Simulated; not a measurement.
# SiCl2, r2SCAN: a self-consistent calculation at fixed positions

Program: an electronic-structure code (development build), plane waves with its own PAW datasets. The system is an isolated atom, molecule or cluster in a periodic box.

## Input

Lengths are in Å, energies in eV and positions fractional. Keys for the starting density, mixing and convergence are left out.

```yaml
crystal:
  lattice:
    - [12.330103, 0.0, 0.0]
    - [0.0, 13.411919, 0.0]
    - [0.0, 0.0, 11.43767]
  atoms:
    - { symbol: Si, position: [0.432352989, 0.550717378, 0.457540319] }
    - { symbol: Cl, position: [0.575575721, 0.609810107, 0.542459681] }
    - { symbol: Cl, position: [0.424424279, 0.390189893, 0.480863277] }
kpoints:
  mp_grid: { grid: [1, 1, 1], shift: [0.0, 0.0, 0.0] }
magnetization:
  spin_polarized: false
scf:
  occupations: { method: fermi_dirac, width: 0.0763 }
  lower_state_search: "off"
hamiltonian:
  pseudopotentials: { kind: paw }
  xc: r2scan
basis:
  ecutwfc: 500
```

## Result

- Free energy: -2807.7042 eV per cell, -935.9014 eV per atom (its zero depends on the PAW datasets)
- Energy extrapolated to zero smearing: -2807.7042 eV per cell
- Valence electrons: 18
- k-points at the start of the run: 1
- Spin: not polarised

Electrons near each atom are the smooth valence density's integral over a sphere (radii in Å: Si 1.40, Cl 1.28). The spheres may overlap, only waves up to 11 Å⁻¹ are summed, and the values aren't ionic charges.

| Atom | Electrons |
|---|---|
| Si 1 | 3.08 |
| Cl 2 | 6.22 |
| Cl 3 | 6.21 |

Long-wave Fourier components of the smooth valence density, as its integral over the cell times exp(-iG·r), in electrons:

| h k l | d, Å | Re | Im |
|---|---|---|---|
| 0 1 0 | 13.412 | -13.9 | 1.11 |
| 1 0 0 | 12.330 | -15.3 | -1.45 |
| 0 0 1 | 11.438 | -16.6 | 0.04 |
| 1 1 0 | 9.077 | 8.41 | 0.35 |
| 1 -1 0 | 9.077 | 15.2 | 2.21 |
| 0 1 1 | 8.703 | 11.5 | -0.77 |
| 0 1 -1 | 8.703 | 14.1 | -0.95 |
| 1 0 1 | 8.385 | 12.5 | 1.27 |
| 1 0 -1 | 8.385 | 15.6 | 1.42 |
| 1 1 1 | 7.110 | -5.35 | -0.88 |
| 1 1 -1 | 7.110 | -9.98 | -0.04 |
| 1 -1 1 | 7.110 | -13.9 | -1.58 |
| 1 -1 -1 | 7.110 | -14.1 | -2.24 |
| 0 2 0 | 6.706 | 4.59 | -1.67 |

This state isn't known to be the ground state.
